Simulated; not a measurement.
# Ag2, a composed functional: a self-consistent calculation at fixed positions

Program: an electronic-structure code (development build), plane waves with its own PAW datasets. The cell is a known structure type with other elements put in, then strained and with its atoms displaced. It was generated, and needn't be a real material.

## Input

Lengths are in Å, energies in eV and positions fractional. Keys for the starting density, mixing and convergence are left out.

```yaml
crystal:
  lattice:
    - [4.665747, 0.732378, 2.016272]
    - [-1.622058, 0.974315, 2.063412]
    - [0.054655, -1.710577, 1.999167]
  atoms:
    - { symbol: Ag, position: [0.960902, 0.912741, 0.071295] }
    - { symbol: Ag, position: [0.523291, 0.519445, 0.992996] }
kpoints:
  mp_grid: { grid: [4, 7, 7], shift: [0.5, 0.5, 0.5] }
magnetization:
  spin_polarized: false
scf:
  occupations: { method: methfessel_paxton, width: 0.1251 }
  lower_state_search: "off"
hamiltonian:
  pseudopotentials: { kind: paw }
  xc: { exchange: pbe, correlation: lda }
basis:
  ecutwfc: 420
```

## Result

- Free energy: -15286.3407 eV per cell, -7643.1704 eV per atom (its zero depends on the PAW datasets)
- Energy extrapolated to zero smearing: -15286.3404 eV per cell
- Valence electrons: 38
- k-points at the start of the run: 98
- Spin: not polarised

Electrons near each atom are the smooth valence density's integral over a sphere (radii in Å: Ag 1.40). The spheres may overlap, only waves up to 11 Å⁻¹ are summed, and the values aren't ionic charges.

| Atom | Electrons |
|---|---|
| Ag 1 | 18.33 |
| Ag 2 | 18.33 |

Long-wave Fourier components of the smooth valence density, as its integral over the cell times exp(-iG·r), in electrons:

| h k l | d, Å | Re | Im |
|---|---|---|---|
| 1 0 0 | 4.802 | -0.31 | 6.23 |
| 1 -1 0 | 2.566 | 21.7 | -3.58 |
| 0 1 0 | 2.544 | -1.54 | 7.11 |
| 1 0 1 | 2.445 | -0.16 | -1.03 |
| 2 0 0 | 2.401 | 19.1 | 1.91 |
| 0 0 1 | 2.372 | 19.5 | -4.00 |
| 0 1 1 | 2.202 | -0.02 | 1.69 |
| 2 -1 0 | 2.059 | 0.12 | 1.02 |
| 1 1 1 | 2.033 | 16.4 | 1.00 |
| 2 0 1 | 2.026 | 16.8 | -1.73 |
| 1 1 0 | 2.025 | 14.2 | 3.81 |
| 1 -1 -1 | 1.971 | 16.3 | 0.63 |
| 1 0 -1 | 1.908 | -1.68 | 6.52 |
| 2 1 1 | 1.657 | -0.63 | 5.72 |

This state isn't known to be the ground state.
